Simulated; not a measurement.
# Mo2Si2, PBE with spin-orbit coupling: a self-consistent calculation at fixed positions

Program: an electronic-structure code (development build), plane waves with its own PAW datasets. The cell is a known structure type with other elements put in, at an estimated volume. It was generated, and needn't be a real material.

## Input

Lengths are in Å, energies in eV and positions fractional. Keys for the starting density, mixing and convergence are left out.

```yaml
crystal:
  lattice:
    - [2.46080622, 2.46080622, 4.92161243]
    - [-2.46080622, 2.46080622, 0.0]
    - [2.46080622, 2.46080622, 0.0]
  atoms:
    - { symbol: Mo, position: [0.0, 0.0, 0.0], spin: 2, spin_axis: [0.70711, 0.70711, 0.0] }
    - { symbol: Mo, position: [0.5, 0.5, 0.0], spin: 2, spin_axis: [0.70711, 0.70711, 0.0] }
    - { symbol: Si, position: [0.25, 0.0, 0.25] }
    - { symbol: Si, position: [0.75, 0.5, 0.25] }
kpoints:
  mp_grid: { grid: [4, 5, 6], shift: [0.0, 0.0, 0.5] }
magnetization:
  noncollinear: true
  spin_orbit: true
scf:
  occupations: { method: cold, width: 0.0833 }
hamiltonian:
  pseudopotentials: { kind: paw_fr }
  xc: pbe
basis:
  ecutwfc: 420
```

## Result

- Free energy: -11176.9783 eV per cell, -2794.2446 eV per atom (its zero depends on the PAW datasets)
- Energy extrapolated to zero smearing: -11176.9776 eV per cell
- Valence electrons: 36
- k-points at the start of the run: 60
- Spin: spinor wavefunctions, with every site's spin moment under 0.01 μB

Electrons near each atom are the smooth valence density's integral over a sphere (radii in Å: Mo 1.40, Si 1.40). The spheres may overlap, only waves up to 11 Å⁻¹ are summed, and the values aren't ionic charges.

| Atom | Electrons |
|---|---|
| Mo 1 | 13.56 |
| Mo 2 | 13.56 |
| Si 3 | 5.17 |
| Si 4 | 5.17 |

Long-wave Fourier components of the smooth valence density, as its integral over the cell times exp(-iG·r), in electrons:

| h k l | d, Å | Re | Im |
|---|---|---|---|
| 0 0 1 | 2.841 | 14.7 | -1.97 |
| 1 1 0 | 2.841 | 14.7 | -1.97 |
| 1 -1 0 | 2.841 | 14.7 | -1.97 |
| 2 0 1 | 2.841 | 14.7 | 1.97 |
| 1 -1 1 | 2.461 | 11.1 | 0.00 |
| 1 1 1 | 2.461 | 11.1 | 0.00 |
| 2 0 0 | 2.461 | 11.2 | 0.00 |
| 2 0 2 | 1.740 | 6.37 | 0.00 |
| 0 2 0 | 1.740 | 6.37 | 0.00 |
| 3 -1 1 | 1.740 | 6.37 | 0.00 |
| 1 1 -1 | 1.740 | 6.38 | 0.00 |
| 3 1 1 | 1.740 | 6.37 | 0.00 |
| 1 -1 -1 | 1.740 | 6.38 | 0.00 |
| 0 2 -1 | 1.484 | 4.19 | -0.49 |

This state isn't known to be the ground state.
